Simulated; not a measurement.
# F6Ag2Rb2, PBE with spin-orbit coupling: a self-consistent calculation at fixed positions

Program: an electronic-structure code (development build), plane waves with its own PAW datasets. The cell is a known structure type with other elements put in, then strained and with its atoms displaced. It was generated, and needn't be a real material.

## Input

Lengths are in Å, energies in eV and positions fractional. Keys for the starting density, mixing and convergence are left out.

```yaml
crystal:
  lattice:
    - [-3.208708, 3.199982, 4.221332]
    - [3.223318, -3.19403, 4.227925]
    - [3.214302, 3.199623, -4.216798]
  atoms:
    - { symbol: F, position: [0.725417, 0.247122, 0.98571] }
    - { symbol: F, position: [0.24388, 0.240372, 0.491298] }
    - { symbol: F, position: [0.252871, 0.746469, 0.007527] }
    - { symbol: F, position: [0.764786, 0.706312, 0.499058] }
    - { symbol: Ag, position: [0.503959, 0.991808, 0.519691] }
    - { symbol: Ag, position: [0.985152, 0.525475, 0.523108] }
    - { symbol: Rb, position: [0.222903, 0.267575, 0.971491] }
    - { symbol: Rb, position: [0.714834, 0.734375, 0.949519] }
    - { symbol: F, position: [0.743064, 0.259418, 0.522391] }
    - { symbol: F, position: [0.260502, 0.742568, 0.499123] }
kpoints:
  mp_grid: { grid: [4, 4, 4], shift: [0.5, 0.0, 0.0] }
magnetization:
  noncollinear: true
  spin_orbit: true
scf:
  occupations: { method: fermi_dirac }
hamiltonian:
  pseudopotentials: { kind: paw_fr }
  xc: pbe
basis:
  ecutwfc: 420
```

## Result

- Free energy: -26572.5816 eV per cell, -2657.2582 eV per atom (its zero depends on the PAW datasets)
- Energy extrapolated to zero smearing: -26572.5376 eV per cell
- Valence electrons: 98
- k-points at the start of the run: 32
- Spin: spinor wavefunctions, with every site's spin moment under 0.01 μB

Electrons near each atom are the smooth valence density's integral over a sphere (radii in Å: F 0.96, Ag 1.40, Rb 1.40). The spheres may overlap, only waves up to 11 Å⁻¹ are summed, and the values aren't ionic charges.

| Atom | Electrons |
|---|---|
| F 1 | 6.65 |
| F 2 | 6.63 |
| F 3 | 6.65 |
| F 4 | 6.76 |
| Ag 5 | 18.01 |
| Ag 6 | 18.25 |
| Rb 7 | 7.45 |
| Rb 8 | 7.45 |
| F 9 | 6.67 |
| F 10 | 6.69 |

Long-wave Fourier components of the smooth valence density, as the integral over the cell of the density times exp(-iG·r), in electrons:

| h k l | d, Å | Re | Im |
|---|---|---|---|
| 0 1 0 | 5.129 | -3.27 | 3.08 |
| 1 0 -1 | 5.112 | 1.87 | -2.05 |
| 1 0 0 | 5.105 | -1.39 | 1.67 |
| 0 1 -1 | 5.098 | 0.30 | -2.61 |
| 0 0 1 | 4.543 | -31.5 | 7.89 |
| 1 -1 0 | 4.535 | -31.5 | -3.20 |
| 1 1 -1 | 4.225 | 30.8 | 5.71 |
| 1 -1 -1 | 3.219 | 22.9 | 8.18 |
| 1 -1 1 | 3.200 | 23.0 | 2.94 |
| 1 1 0 | 3.099 | -22.9 | -1.89 |
| 0 2 -1 | 3.093 | -23.0 | 5.21 |
| 2 0 -1 | 3.089 | -22.4 | -8.04 |
| 1 1 -2 | 3.088 | -22.0 | -2.75 |
| 0 1 1 | 2.727 | 1.04 | -2.86 |

This state isn't known to be the ground state.
